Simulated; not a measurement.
# Ba2Au2Sb2, r2SCAN: a self-consistent calculation at fixed positions

Program: an electronic-structure code (development build), plane waves with its own PAW datasets. The cell matches entry 2200818 of the Crystallography Open Database, at 0.989 times its volume per atom.

## Input

Lengths are in Å, energies in eV and positions fractional. Keys for the starting density, mixing and convergence are left out.

```yaml
crystal:
  lattice:
    - [2.364568, 4.095548, 0.0]
    - [-2.364568, 4.095548, 0.0]
    - [0.0, 0.0, 9.274231]
  atoms:
    - { symbol: Ba, position: [0.0, 0.0, 0.0] }
    - { symbol: Ba, position: [0.0, 0.0, 0.5] }
    - { symbol: Au, position: [0.3333, 0.3334, 0.25] }
    - { symbol: Au, position: [0.6666, 0.6667, 0.75] }
    - { symbol: Sb, position: [0.3333, 0.3334, 0.75] }
    - { symbol: Sb, position: [0.6666, 0.6667, 0.25] }
kpoints:
  mp_grid: { grid: [5, 5, 2], shift: [0.0, 0.0, 0.0] }
magnetization:
  spin_polarized: false
scf:
  occupations: { method: fermi_dirac }
  lower_state_search: "off"
hamiltonian:
  pseudopotentials: { kind: paw }
  xc: r2scan
basis:
  ecutwfc: 500
```

## Result

- Free energy: -51260.5404 eV per cell, -8543.4234 eV per atom (its zero depends on the PAW datasets)
- Energy extrapolated to zero smearing: -51260.5285 eV per cell
- Valence electrons: 88
- k-points at the start of the run: 18
- Spin: not polarised

Electrons near each atom are the smooth valence density's integral over a sphere (radii in Å: Ba 1.40, Au 1.40, Sb 1.40). The spheres may overlap, only waves up to 11 Å⁻¹ are summed, and the values aren't ionic charges.

| Atom | Electrons |
|---|---|
| Ba 1 | 7.36 |
| Ba 2 | 7.36 |
| Au 3 | 17.94 |
| Au 4 | 17.94 |
| Sb 5 | 13.26 |
| Sb 6 | 13.26 |

Long-wave Fourier components of the smooth valence density, as its integral over the cell times exp(-iG·r), in electrons:

| h k l | d, Å | Re | Im |
|---|---|---|---|
| 0 0 2 | 4.637 | -42.3 | 0.00 |
| 0 1 0 | 4.096 | -15.0 | 0.01 |
| 1 0 0 | 4.096 | -15.0 | -0.01 |
| 1 1 0 | 4.096 | -15.0 | 0.00 |
| 0 1 1 | 3.747 | -5.75 | 0.00 |
| 0 1 -1 | 3.747 | 5.75 | 0.00 |
| 1 0 1 | 3.747 | -5.75 | 0.00 |
| 1 0 -1 | 3.747 | 5.75 | 0.00 |
| 1 1 1 | 3.747 | 5.75 | 0.00 |
| 1 1 -1 | 3.747 | -5.75 | 0.00 |
| 0 1 2 | 3.070 | 28.1 | -0.01 |
| 0 1 -2 | 3.070 | 28.1 | -0.01 |
| 1 0 2 | 3.070 | 28.1 | 0.01 |
| 1 0 -2 | 3.070 | 28.1 | 0.01 |

This state isn't known to be the ground state.
